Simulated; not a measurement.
# V2Ni4, r2SCAN: a self-consistent calculation at fixed positions

Program: an electronic-structure code (development build), plane waves with its own PAW datasets. The cell is a slab in vacuum. It was generated, and needn't be a real material.

## Input

Lengths are in Å, energies in eV and positions fractional. Keys for the starting density, mixing and convergence are left out.

```yaml
crystal:
  lattice:
    - [3.525692, 0.0, 0.0]
    - [0.036178, 2.50417, 0.0]
    - [0.0, 0.0, 23.42565063]
  atoms:
    - { symbol: V, position: [0.59906, 0.360048, 0.46976999] }
    - { symbol: V, position: [0.117966, 0.874948, 0.63714989] }
    - { symbol: Ni, position: [0.044602, 0.889227, 0.41907701] }
    - { symbol: Ni, position: [0.572456, 0.419063, 0.56294312] }
    - { symbol: Ni, position: [0.549167, 0.447042, 0.36285011] }
    - { symbol: Ni, position: [0.085821, 0.881098, 0.51481223] }
kpoints:
  mp_grid: { grid: [5, 7, 1], shift: [0.0, 0.5, 0.0] }
magnetization:
  spin_polarized: false
scf:
  occupations: { method: fermi_dirac }
  lower_state_search: "off"
hamiltonian:
  pseudopotentials: { kind: paw }
  xc: r2scan
efield:
  axis: 3
  dipole_correction: true
basis:
  ecutwfc: 500
```

## Result

- Free energy: -29211.5735 eV per cell, -4868.5956 eV per atom (its zero depends on the PAW datasets)
- Energy extrapolated to zero smearing: -29211.4259 eV per cell
- Valence electrons: 98
- k-points at the start of the run: 18
- Spin: not polarised

Electrons near each atom are the smooth valence density's integral over a sphere (radii in Å: V 1.40, Ni 1.38). The spheres may overlap, only waves up to 11 Å⁻¹ are summed, and the values aren't ionic charges.

| Atom | Electrons |
|---|---|
| V 1 | 13.01 |
| V 2 | 11.86 |
| Ni 3 | 18.17 |
| Ni 4 | 18.05 |
| Ni 5 | 17.50 |
| Ni 6 | 18.39 |

Long-wave Fourier components of the smooth valence density, as the integral over the cell of the density times exp(-iG·r), in electrons:

| h k l | d, Å | Re | Im |
|---|---|---|---|
| 0 0 1 | 23.426 | -82.7 | -6.40 |
| 0 0 2 | 11.713 | 46.1 | 8.88 |
| 0 0 3 | 7.809 | -9.12 | -5.71 |
| 0 0 4 | 5.856 | -10.6 | -1.55 |
| 0 0 5 | 4.685 | 9.57 | 9.02 |
| 0 0 6 | 3.904 | 1.88 | -13.0 |
| 1 0 0 | 3.525 | -1.20 | -1.43 |
| 1 0 1 | 3.486 | 4.65 | 7.14 |
| 1 0 -1 | 3.486 | -5.88 | -5.34 |
| 1 0 2 | 3.376 | -1.16 | -3.87 |
| 1 0 -2 | 3.376 | 10.3 | 4.29 |
| 0 0 7 | 3.346 | -9.75 | 12.2 |
| 1 0 3 | 3.213 | -6.87 | -8.30 |
| 1 0 -3 | 3.213 | -8.03 | 6.68 |

This state isn't known to be the ground state. Spin polarisation was switched off, and a magnetic state may lie much lower.
